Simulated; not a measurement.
# B2Ni8La2, PBEsol with spin-orbit coupling: a self-consistent calculation at fixed positions

Program: an electronic-structure code (development build), plane waves with its own PAW datasets. The cell is strained, with displaced atoms. It was generated, and needn't be a real material.

## Input

Lengths are in Å, energies in eV and positions fractional. Keys for the starting density, mixing and convergence are left out.

```yaml
crystal:
  lattice:
    - [2.586902, 4.647299, -0.132522]
    - [-2.433987, 4.559019, -0.059973]
    - [-0.097565, -0.149459, 6.633599]
  atoms:
    - { symbol: B, position: [0.337643, 0.330276, 0.510705] }
    - { symbol: B, position: [0.671029, 0.662404, 0.506503] }
    - { symbol: Ni, position: [0.495351, 0.502517, 0.255934] }
    - { symbol: Ni, position: [0.496584, 0.008579, 0.241313] }
    - { symbol: Ni, position: [0.014606, 0.496368, 0.261722] }
    - { symbol: Ni, position: [0.986793, 0.497247, 0.743944] }
    - { symbol: Ni, position: [0.498237, 0.013939, 0.752718] }
    - { symbol: Ni, position: [0.486325, 0.506938, 0.727665] }
    - { symbol: Ni, position: [0.338557, 0.333396, 0.002149] }
    - { symbol: Ni, position: [0.67868, 0.649315, 0.004169] }
    - { symbol: La, position: [0.999094, 0.987124, 0.501189] }
    - { symbol: La, position: [0.989216, 0.018122, 0.004154] }
kpoints:
  mp_grid: { grid: [4, 4, 3], shift: [0.5, 0.0, 0.0] }
magnetization:
  noncollinear: true
  spin_orbit: true
scf:
  occupations: { method: fermi_dirac, width: 0.0347 }
hamiltonian:
  pseudopotentials: { kind: paw_fr }
  xc: pbesol
basis:
  ecutwfc: 420
```

## Result

- Free energy: -59082.7218 eV per cell, -4923.5601 eV per atom (its zero depends on the PAW datasets)
- Energy extrapolated to zero smearing: -59082.7035 eV per cell
- Valence electrons: 172
- k-points at the start of the run: 24
- Spin: spinor wavefunctions, with every site's spin moment under 0.01 μB

Electrons near each atom are the smooth valence density's integral over a sphere (radii in Å: B 1.15, Ni 1.38, La 1.40). The spheres may overlap, only waves up to 11 Å⁻¹ are summed, and the values aren't ionic charges.

| Atom | Electrons |
|---|---|
| B 1 | 2.77 |
| B 2 | 2.70 |
| Ni 3 | 18.04 |
| Ni 4 | 18.14 |
| Ni 5 | 18.07 |
| Ni 6 | 18.11 |
| Ni 7 | 18.14 |
| Ni 8 | 18.08 |
| Ni 9 | 18.42 |
| Ni 10 | 18.24 |
| La 11 | 8.38 |
| La 12 | 8.44 |

Long-wave Fourier components of the smooth valence density, as its integral over the cell times exp(-iG·r), in electrons:

| h k l | d, Å | Re | Im |
|---|---|---|---|
| 0 0 1 | 6.627 | 25.1 | -0.66 |
| 1 1 0 | 4.598 | -34.8 | 2.40 |
| 1 0 0 | 4.467 | -35.3 | -1.08 |
| 0 1 0 | 4.344 | -37.4 | -3.10 |
| 1 1 -1 | 3.856 | -15.6 | -0.80 |
| 1 0 -1 | 3.785 | -11.0 | 1.04 |
| 1 1 1 | 3.704 | -13.0 | -0.86 |
| 0 1 1 | 3.640 | -8.88 | -1.78 |
| 1 0 1 | 3.628 | -14.2 | 1.56 |
| 0 1 -1 | 3.626 | -9.24 | -2.26 |
| 0 0 2 | 3.313 | -43.4 | -4.78 |
| 1 1 -2 | 2.744 | 19.9 | 0.64 |
| 1 0 -2 | 2.721 | 18.4 | -1.99 |
| 2 1 0 | 2.655 | 8.69 | -4.54 |

This state isn't known to be the ground state.
